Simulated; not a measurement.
# LiAs, a composed functional: a self-consistent calculation at fixed positions

Program: an electronic-structure code (development build), plane waves with its own PAW datasets. The cell is a known structure type with other elements put in, at an estimated volume. It was generated, and needn't be a real material.

## Input

Lengths are in Å, energies in eV and positions fractional. Keys for the starting density, mixing and convergence are left out.

```yaml
crystal:
  lattice:
    - [0.0, 2.587775, 2.587775]
    - [2.587775, 0.0, 2.587775]
    - [2.587775, 2.587775, 0.0]
  atoms:
    - { symbol: Li, position: [0.0, 0.0, 0.0] }
    - { symbol: As, position: [0.5, 0.5, 0.5] }
kpoints:
  mp_grid: { grid: [4, 4, 4], shift: [0, 0, 0] }
magnetization:
  spin_polarized: false
scf:
  occupations: { method: fermi_dirac, width: 0.0141 }
hamiltonian:
  pseudopotentials: { kind: paw }
  xc: { exchange: pbesol, correlation: pbesol, exx: { coeff: 0.07 } }
basis:
  ecutwfc: 420
```

## Result

The hybrid ran on the mesh above. Its free energy and density were then corrected to a 6×6×6 mesh, by adding the change that a PBEsol run showed between the two meshes.

- Free energy: -5019.7614 eV per cell, -2509.8807 eV per atom (its zero depends on the PAW datasets)
- Valence electrons: 18
- k-points at the start of the run: 8
- Spin: not polarised

Electrons near each atom are the smooth valence density's integral over a sphere (radii in Å: Li 1.40, As 1.40). The spheres may overlap, only waves up to 11 Å⁻¹ are summed, and the values aren't ionic charges.

| Atom | Electrons |
|---|---|
| Li 1 | 3.01 |
| As 2 | 13.76 |

Long-wave Fourier components of the smooth valence density, as its integral over the cell times exp(-iG·r), in electrons:

| h k l | d, Å | Re | Im |
|---|---|---|---|
| 0 0 1 | 2.988 | -8.11 | 0.00 |
| 0 1 0 | 2.988 | -8.11 | 0.00 |
| 1 0 0 | 2.988 | -8.11 | 0.00 |
| 1 1 1 | 2.988 | -8.11 | 0.00 |
| 0 1 1 | 2.588 | 10.6 | 0.00 |
| 1 0 1 | 2.588 | 10.6 | 0.00 |
| 1 1 0 | 2.588 | 10.6 | 0.00 |
| 0 1 -1 | 1.830 | 7.92 | 0.00 |
| 1 0 -1 | 1.830 | 7.92 | 0.00 |
| 1 1 2 | 1.830 | 7.92 | 0.00 |
| 1 2 1 | 1.830 | 7.92 | 0.00 |
| 1 -1 0 | 1.830 | 7.92 | 0.00 |
| 2 1 1 | 1.830 | 7.92 | 0.00 |
| 0 1 2 | 1.560 | -4.11 | 0.00 |

This state isn't known to be the ground state.
